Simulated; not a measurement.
# O2La2S, PBEsol: a self-consistent calculation at fixed positions

Program: an electronic-structure code (development build), plane waves with its own PAW datasets. The cell matches entry 2106402 of the Crystallography Open Database, at 1.039 times its volume per atom.

## Input

Lengths are in Å, energies in eV and positions fractional. Keys for the starting density, mixing and convergence are left out.

```yaml
crystal:
  lattice:
    - [4.101215, 0.0, 0.0]
    - [-2.050607, 3.551759, 0.0]
    - [0.0, 0.0, 7.028484]
  atoms:
    - { symbol: O, position: [0.6667, 0.3333, 0.6287] }
    - { symbol: O, position: [0.3333, 0.6667, 0.3713] }
    - { symbol: La, position: [0.66667, 0.33333, 0.27929] }
    - { symbol: La, position: [0.33333, 0.66667, 0.72071] }
    - { symbol: S, position: [0.0, 0.0, 0.0] }
kpoints:
  mp_grid: { grid: [5, 5, 3], shift: [0.0, 0.0, 0.0] }
magnetization:
  spin_polarized: false
scf:
  occupations: { method: fermi_dirac }
  lower_state_search: "off"
hamiltonian:
  pseudopotentials: { kind: paw }
  xc: pbesol
basis:
  ecutwfc: 420
```

## Result

- Free energy: -14339.9268 eV per cell, -2867.9854 eV per atom (its zero depends on the PAW datasets)
- Energy extrapolated to zero smearing: -14339.9268 eV per cell
- Valence electrons: 40
- k-points at the start of the run: 24
- Spin: not polarised

Electrons near each atom are the smooth valence density's integral over a sphere (radii in Å: O 0.95, La 1.40, S 1.32). The spheres may overlap, only waves up to 11 Å⁻¹ are summed, and the values aren't ionic charges.

| Atom | Electrons |
|---|---|
| O 1 | 5.63 |
| O 2 | 5.63 |
| La 3 | 8.20 |
| La 4 | 8.20 |
| S 5 | 5.34 |

Long-wave Fourier components of the smooth valence density, as its integral over the cell times exp(-iG·r), in electrons:

| h k l | d, Å | Re | Im |
|---|---|---|---|
| 0 0 1 | 7.029 | -5.91 | 0.00 |
| 0 1 0 | 3.552 | -6.81 | 0.00 |
| 1 0 0 | 3.552 | -6.81 | 0.00 |
| 1 -1 0 | 3.552 | -6.81 | 0.00 |
| 0 0 2 | 3.514 | -6.57 | 0.00 |
| 0 1 1 | 3.170 | 5.47 | 0.00 |
| 0 1 -1 | 3.170 | 8.65 | 0.00 |
| 1 0 1 | 3.170 | 8.65 | 0.00 |
| 1 0 -1 | 3.170 | 5.47 | 0.00 |
| 1 -1 1 | 3.170 | 5.47 | 0.00 |
| 1 -1 -1 | 3.170 | 8.66 | 0.00 |
| 0 1 2 | 2.498 | -0.43 | 0.00 |
| 0 1 -2 | 2.498 | 9.58 | 0.00 |
| 1 0 2 | 2.498 | 9.58 | 0.00 |

This state isn't known to be the ground state.
